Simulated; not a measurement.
# O6V2Sm2, r2SCAN: a self-consistent calculation at fixed positions

Program: an electronic-structure code (development build), plane waves with its own PAW datasets. The cell is a slab in vacuum. It was generated, and needn't be a real material.

## Input

Lengths are in Å, energies in eV and positions fractional. Keys for the starting density, mixing and convergence are left out.

```yaml
crystal:
  lattice:
    - [5.542673, 0.0, 0.0]
    - [-2.898232, -4.709311, 0.0]
    - [0.0, 0.0, 20.3439861]
  atoms:
    - { symbol: O, position: [0.407649, 0.577062, 0.41781389] }
    - { symbol: O, position: [0.045789, 0.866772, 0.53025787] }
    - { symbol: O, position: [0.419169, 0.078796, 0.41959048] }
    - { symbol: O, position: [0.048699, 0.377765, 0.52747182] }
    - { symbol: O, position: [0.907039, 0.570594, 0.42361759] }
    - { symbol: O, position: [0.536973, 0.87705, 0.5297681] }
    - { symbol: V, position: [0.240719, 0.729409, 0.47589663] }
    - { symbol: V, position: [0.860571, 0.017697, 0.58218611] }
    - { symbol: Sm, position: [0.90042, 0.067861, 0.42075528] }
    - { symbol: Sm, position: [0.531954, 0.35818, 0.53084761] }
kpoints:
  mp_grid: { grid: [4, 4, 1], shift: [0.5, 0.5, 0.0] }
magnetization:
  spin_polarized: false
scf:
  occupations: { method: fermi_dirac }
hamiltonian:
  pseudopotentials: { kind: paw }
  xc: r2scan
efield:
  axis: 3
  dipole_correction: true
basis:
  ecutwfc: 500
```

## Result

- Free energy: -25757.1645 eV per cell, -2575.7165 eV per atom (its zero depends on the PAW datasets)
- Energy extrapolated to zero smearing: -25756.8994 eV per cell
- Valence electrons: 94
- k-points at the start of the run: 8
- Spin: not polarised

Electrons near each atom are the smooth valence density's integral over a sphere (radii in Å: O 0.95, V 1.40, Sm 1.40). The spheres may overlap, only waves up to 11 Å⁻¹ are summed, and the values aren't ionic charges.

| Atom | Electrons |
|---|---|
| O 1 | 5.57 |
| O 2 | 5.71 |
| O 3 | 5.55 |
| O 4 | 5.69 |
| O 5 | 5.58 |
| O 6 | 5.81 |
| V 7 | 13.54 |
| V 8 | 12.45 |
| Sm 9 | 13.46 |
| Sm 10 | 13.58 |

Long-wave Fourier components of the smooth valence density, as the integral over the cell of the density times exp(-iG·r), in electrons:

| h k l | d, Å | Re | Im |
|---|---|---|---|
| 0 0 1 | 20.344 | -86.4 | -5.47 |
| 0 0 2 | 10.172 | 66.0 | 8.71 |
| 0 0 3 | 6.781 | -39.1 | -8.12 |
| 0 0 4 | 5.086 | 12.9 | 3.41 |
| 1 -1 0 | 4.833 | 0.46 | 9.09 |
| 1 0 0 | 4.720 | 5.49 | 2.30 |
| 0 1 0 | 4.709 | 10.8 | 1.45 |
| 1 -1 1 | 4.702 | 0.39 | -3.68 |
| 1 -1 -1 | 4.702 | 0.85 | -10.9 |
| 1 0 1 | 4.598 | -8.03 | -0.91 |
| 1 0 -1 | 4.598 | -0.54 | -0.88 |
| 0 1 1 | 4.588 | -6.99 | 0.12 |
| 0 1 -1 | 4.588 | -10.6 | -3.87 |
| 1 -1 2 | 4.365 | -3.27 | -3.97 |

This state isn't known to be the ground state. Spin polarisation was switched off, and a magnetic state may lie much lower.
